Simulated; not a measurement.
# Li3H4Rh, r2SCAN: a self-consistent calculation at fixed positions

Program: an electronic-structure code (development build), plane waves with its own PAW datasets. The cell is a crystal's, with a point defect. It was generated, and needn't be a real material.

## Input

Lengths are in Å, energies in eV and positions fractional. Keys for the starting density, mixing and convergence are left out.

```yaml
crystal:
  lattice:
    - [-0.004586, -0.012373, 4.093981]
    - [3.151894, -3.13129, 2.05299]
    - [3.175867, 3.150677, -2.060058]
  atoms:
    - { symbol: Li, position: [0.403446, 0.405257, 0.18947] }
    - { symbol: Li, position: [0.846329, 0.811467, 0.395179] }
    - { symbol: Li, position: [0.553797, 0.615933, 0.813323] }
    - { symbol: H, position: [0.250374, 0.757879, 0.295858] }
    - { symbol: H, position: [0.120531, 0.652806, 0.795552] }
    - { symbol: H, position: [0.775758, 0.224287, 0.684988] }
    - { symbol: H, position: [0.973747, 0.346875, 0.261598] }
    - { symbol: Rh, position: [0.007274, 0.978447, 0.071989] }
kpoints:
  mp_grid: { grid: [5, 4, 4], shift: [0.5, 0.5, 0.0] }
magnetization:
  spin_polarized: false
scf:
  occupations: { method: fermi_dirac }
  lower_state_search: "off"
hamiltonian:
  pseudopotentials: { kind: paw }
  xc: r2scan
basis:
  ecutwfc: 500
```

## Result

- Free energy: -7095.4417 eV per cell, -886.9302 eV per atom (its zero depends on the PAW datasets)
- Energy extrapolated to zero smearing: -7095.4408 eV per cell
- Valence electrons: 30
- k-points at the start of the run: 40
- Spin: not polarised

Electrons near each atom are the smooth valence density's integral over a sphere (radii in Å: Li 1.40, H 0.66, Rh 1.40). The spheres may overlap, only waves up to 11 Å⁻¹ are summed, and the values aren't ionic charges.

| Atom | Electrons |
|---|---|
| Li 1 | 2.91 |
| Li 2 | 2.97 |
| Li 3 | 2.81 |
| H 4 | 0.93 |
| H 5 | 0.66 |
| H 6 | 0.61 |
| H 7 | 0.64 |
| Rh 8 | 16.53 |

Long-wave Fourier components of the smooth valence density, as its integral over the cell times exp(-iG·r), in electrons:

| h k l | d, Å | Re | Im |
|---|---|---|---|
| 0 0 1 | 4.467 | 11.8 | -7.45 |
| 0 1 0 | 4.440 | 10.1 | 4.12 |
| 1 0 -1 | 3.441 | 10.2 | 4.03 |
| 1 1 -1 | 3.437 | 8.32 | 3.85 |
| 1 1 0 | 3.434 | 13.8 | 2.87 |
| 1 0 0 | 3.418 | 11.0 | 0.15 |
| 0 1 1 | 3.164 | 7.95 | -4.63 |
| 0 1 -1 | 3.135 | 8.06 | 5.57 |
| 1 0 -2 | 2.334 | 8.03 | 6.25 |
| 1 1 -2 | 2.327 | 1.92 | 7.88 |
| 1 1 1 | 2.324 | 11.1 | -2.82 |
| 1 2 0 | 2.322 | 6.37 | 1.85 |
| 1 -1 -1 | 2.320 | 8.46 | 3.77 |
| 1 2 -1 | 2.317 | 9.00 | 4.59 |

This state isn't known to be the ground state.
